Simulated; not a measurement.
# V2Ca6N5, r2SCAN: a self-consistent calculation at fixed positions

Program: an electronic-structure code (development build), plane waves with its own PAW datasets. The cell is a crystal's, with a point defect. It was generated, and needn't be a real material.

## Input

Lengths are in Å, energies in eV and positions fractional. Keys for the starting density, mixing and convergence are left out.

```yaml
crystal:
  lattice:
    - [6.713345, 0.016572, -0.036551]
    - [0.012494, 5.062604, 0.00296]
    - [1.259464, 0.007052, 6.639643]
  atoms:
    - { symbol: V, position: [0.806718, 0.228204, 0.310367] }
    - { symbol: V, position: [0.172371, 0.77249, 0.687095] }
    - { symbol: Ca, position: [0.388249, 0.232392, 0.88236] }
    - { symbol: Ca, position: [0.594636, 0.70501, 0.097268] }
    - { symbol: Ca, position: [0.919901, 0.246593, 0.81751] }
    - { symbol: Ca, position: [0.084438, 0.768715, 0.195618] }
    - { symbol: Ca, position: [0.274208, 0.296687, 0.40112] }
    - { symbol: Ca, position: [0.629832, 0.813608, 0.619879] }
    - { symbol: "N", position: [0.63652, 0.241829, 0.13471] }
    - { symbol: "N", position: [0.344244, 0.757644, 0.87794] }
    - { symbol: "N", position: [0.689066, 0.287416, 0.566218] }
    - { symbol: "N", position: [0.917991, 0.777005, 0.802832] }
    - { symbol: "N", position: [0.081764, 0.221608, 0.175015] }
kpoints:
  mp_grid: { grid: [3, 4, 3], shift: [0.0, 0.5, 0.5] }
magnetization:
  spin_polarized: false
scf:
  occupations: { method: gaussian, width: 0.0419 }
  lower_state_search: "off"
hamiltonian:
  pseudopotentials: { kind: paw }
  xc: r2scan
basis:
  ecutwfc: 500
```

## Result

- Free energy: -18699.5676 eV per cell, -1438.4283 eV per atom (its zero depends on the PAW datasets)
- Energy extrapolated to zero smearing: -18699.5676 eV per cell
- Valence electrons: 111
- k-points at the start of the run: 18
- Spin: not polarised

Electrons near each atom are the smooth valence density's integral over a sphere (radii in Å: V 1.40, Ca 1.40, N 1.02). The spheres may overlap, only waves up to 11 Å⁻¹ are summed, and the values aren't ionic charges.

| Atom | Electrons |
|---|---|
| V 1 | 13.33 |
| V 2 | 12.93 |
| Ca 3 | 8.54 |
| Ca 4 | 8.53 |
| Ca 5 | 8.56 |
| Ca 6 | 8.56 |
| Ca 7 | 8.63 |
| Ca 8 | 8.58 |
| N 9 | 4.88 |
| N 10 | 4.89 |
| N 11 | 4.86 |
| N 12 | 4.91 |
| N 13 | 4.89 |

Long-wave Fourier components of the smooth valence density, as its integral over the cell times exp(-iG·r), in electrons:

| h k l | d, Å | Re | Im |
|---|---|---|---|
| 0 0 1 | 6.646 | 3.47 | 3.29 |
| 1 0 0 | 6.603 | 4.43 | 1.38 |
| 1 0 1 | 5.176 | 5.92 | -4.52 |
| 0 1 0 | 5.063 | 4.61 | -5.03 |
| 1 0 -1 | 4.310 | -9.79 | -0.33 |
| 0 1 1 | 4.030 | -17.3 | 7.31 |
| 1 1 0 | 4.027 | 14.5 | 0.40 |
| 0 1 -1 | 4.025 | 16.7 | 0.21 |
| 1 -1 0 | 4.008 | -8.83 | 1.80 |
| 1 1 1 | 3.627 | -2.05 | -6.71 |
| 1 -1 1 | 3.611 | 8.07 | -5.59 |
| 0 0 2 | 3.323 | -19.5 | -2.94 |
| 2 0 0 | 3.301 | -9.49 | -8.45 |
| 1 1 -1 | 3.285 | 1.09 | -1.93 |

This state isn't known to be the ground state.
